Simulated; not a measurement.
# Se4Ce2Rb2, PBE: a self-consistent calculation at fixed positions

Program: an electronic-structure code (development build), plane waves with its own PAW datasets. The cell is strained, with displaced atoms. It was generated, and needn't be a real material.

## Input

Lengths are in Å, energies in eV and positions fractional. Keys for the starting density, mixing and convergence are left out.

```yaml
crystal:
  lattice:
    - [6.500582, 3.739987, -0.008888]
    - [-2.153346, 3.716579, 0.006146]
    - [2.153351, 1.251613, 7.678039]
  atoms:
    - { symbol: Se, position: [0.260311, 0.498759, 0.709108] }
    - { symbol: Se, position: [0.772812, 0.01665, 0.703417] }
    - { symbol: Se, position: [0.229038, 0.993757, 0.292883] }
    - { symbol: Se, position: [0.734939, 0.493698, 0.294976] }
    - { symbol: Ce, position: [0.999326, 0.500245, 0.49725] }
    - { symbol: Ce, position: [0.498885, 0.997902, 0.499097] }
    - { symbol: Rb, position: [0.990991, 0.983346, 0.994299] }
    - { symbol: Rb, position: [0.484638, 0.499132, 0.998576] }
kpoints:
  mp_grid: { grid: [3, 4, 3], shift: [0.5, 0.0, 0.0] }
magnetization:
  spin_polarized: true
scf:
  occupations: { method: fermi_dirac }
hamiltonian:
  pseudopotentials: { kind: paw }
  xc: pbe
basis:
  ecutwfc: 420
```

## Result

- Free energy: -41575.5701 eV per cell, -5196.9463 eV per atom (its zero depends on the PAW datasets)
- Energy extrapolated to zero smearing: -41575.3862 eV per cell
- Valence electrons: 106
- k-points at the start of the run: 19
- Spin: collinear
- Total spin moment of the cell: about 2.0 μB

Electrons near each atom are the smooth valence density's integral over a sphere (radii in Å: Se 1.40, Ce 1.40, Rb 1.40). The spheres may overlap, only waves up to 11 Å⁻¹ are summed, and the values aren't ionic charges. The spin moments are the program's own, from other spheres that don't overlap.

| Atom | Electrons | Spin moment, μB |
|---|---|---|
| Se 1 | 15.11 | -0.02 |
| Se 2 | 15.12 | -0.02 |
| Se 3 | 15.12 | -0.02 |
| Se 4 | 15.12 | -0.02 |
| Ce 5 | 9.30 | 0.91 |
| Ce 6 | 9.29 | 0.97 |
| Rb 7 | 7.49 | 0.00 |
| Rb 8 | 7.48 | 0.00 |

Long-wave Fourier components of the smooth valence density, as its integral over the cell times exp(-iG·r), in electrons:

| h k l | d, Å | Re | Im |
|---|---|---|---|
| 0 0 1 | 7.681 | -21.1 | 0.13 |
| 1 0 0 | 7.136 | 1.75 | -0.39 |
| 1 0 1 | 6.279 | -0.21 | -0.28 |
| 1 0 -1 | 4.574 | -0.67 | -1.44 |
| 0 1 0 | 4.295 | -0.11 | -0.80 |
| 1 0 2 | 3.922 | -0.82 | 0.52 |
| 0 0 2 | 3.841 | -19.3 | 0.84 |
| 0 1 1 | 3.753 | 1.04 | 0.82 |
| 0 1 -1 | 3.744 | -1.60 | 0.87 |
| 2 0 1 | 3.700 | 0.98 | 1.59 |
| 1 -1 0 | 3.686 | 1.46 | 0.26 |
| 1 1 0 | 3.674 | 5.71 | 1.12 |
| 2 0 0 | 3.568 | -25.5 | 1.24 |
| 1 -1 1 | 3.547 | -25.5 | 0.17 |

This state isn't known to be the ground state. An open f shell has many self-consistent states, and a run often ends in a higher one.
